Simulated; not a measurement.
# La2F2O2, r2SCAN: a self-consistent calculation at fixed positions

Program: an electronic-structure code (development build), plane waves with its own PAW datasets. The cell is strained, with displaced atoms. It was generated, and needn't be a real material.

## Input

Lengths are in Å, energies in eV and positions fractional. Keys for the starting density, mixing and convergence are left out.

```yaml
crystal:
  lattice:
    - [1.958881, 3.465026, 0.044015]
    - [-2.132703, 3.565382, 0.106337]
    - [-0.0457, -2.199114, 6.521005]
  atoms:
    - { symbol: La, position: [0.29907, 0.213422, 0.74296] }
    - { symbol: La, position: [0.776997, 0.783623, 0.270989] }
    - { symbol: F, position: [0.384448, 0.370703, 0.120327] }
    - { symbol: F, position: [0.590643, 0.654628, 0.899629] }
    - { symbol: O, position: [0.142236, 0.131146, 0.392286] }
    - { symbol: O, position: [0.939783, 0.858623, 0.619073] }
kpoints:
  mp_grid: { grid: [5, 5, 3], shift: [0.5, 0.0, 0.0] }
magnetization:
  spin_polarized: false
scf:
  occupations: { method: fermi_dirac }
  lower_state_search: "off"
hamiltonian:
  pseudopotentials: { kind: paw }
  xc: r2scan
basis:
  ecutwfc: 500
```

## Result

- Free energy: -15299.2548 eV per cell, -2549.8758 eV per atom (its zero depends on the PAW datasets)
- Energy extrapolated to zero smearing: -15299.2548 eV per cell
- Valence electrons: 48
- k-points at the start of the run: 38
- Spin: not polarised

Electrons near each atom are the smooth valence density's integral over a sphere (radii in Å: La 1.40, F 0.96, O 0.95). The spheres may overlap, only waves up to 11 Å⁻¹ are summed, and the values aren't ionic charges.

| Atom | Electrons |
|---|---|
| La 1 | 8.22 |
| La 2 | 8.23 |
| F 3 | 6.77 |
| F 4 | 6.78 |
| O 5 | 5.72 |
| O 6 | 5.72 |

Long-wave Fourier components of the smooth valence density, as its integral over the cell times exp(-iG·r), in electrons:

| h k l | d, Å | Re | Im |
|---|---|---|---|
| 0 0 1 | 6.564 | -0.07 | -0.28 |
| 0 1 0 | 3.579 | 1.50 | 0.84 |
| 1 1 -1 | 3.430 | -1.99 | -1.47 |
| 1 0 0 | 3.405 | -2.25 | -2.63 |
| 1 1 0 | 3.351 | -8.18 | 1.99 |
| 0 1 -1 | 3.337 | -9.33 | -0.51 |
| 0 0 2 | 3.282 | -5.68 | 0.44 |
| 1 0 -1 | 3.268 | -13.7 | 1.87 |
| 0 1 1 | 2.979 | -12.3 | 1.32 |
| 1 0 1 | 2.825 | -12.2 | 0.34 |
| 1 1 -2 | 2.803 | -11.7 | -1.01 |
| 1 1 1 | 2.677 | 2.45 | 0.71 |
| 1 0 -2 | 2.605 | 2.01 | 1.42 |
| 0 1 -2 | 2.599 | 0.89 | -0.29 |

This state isn't known to be the ground state.
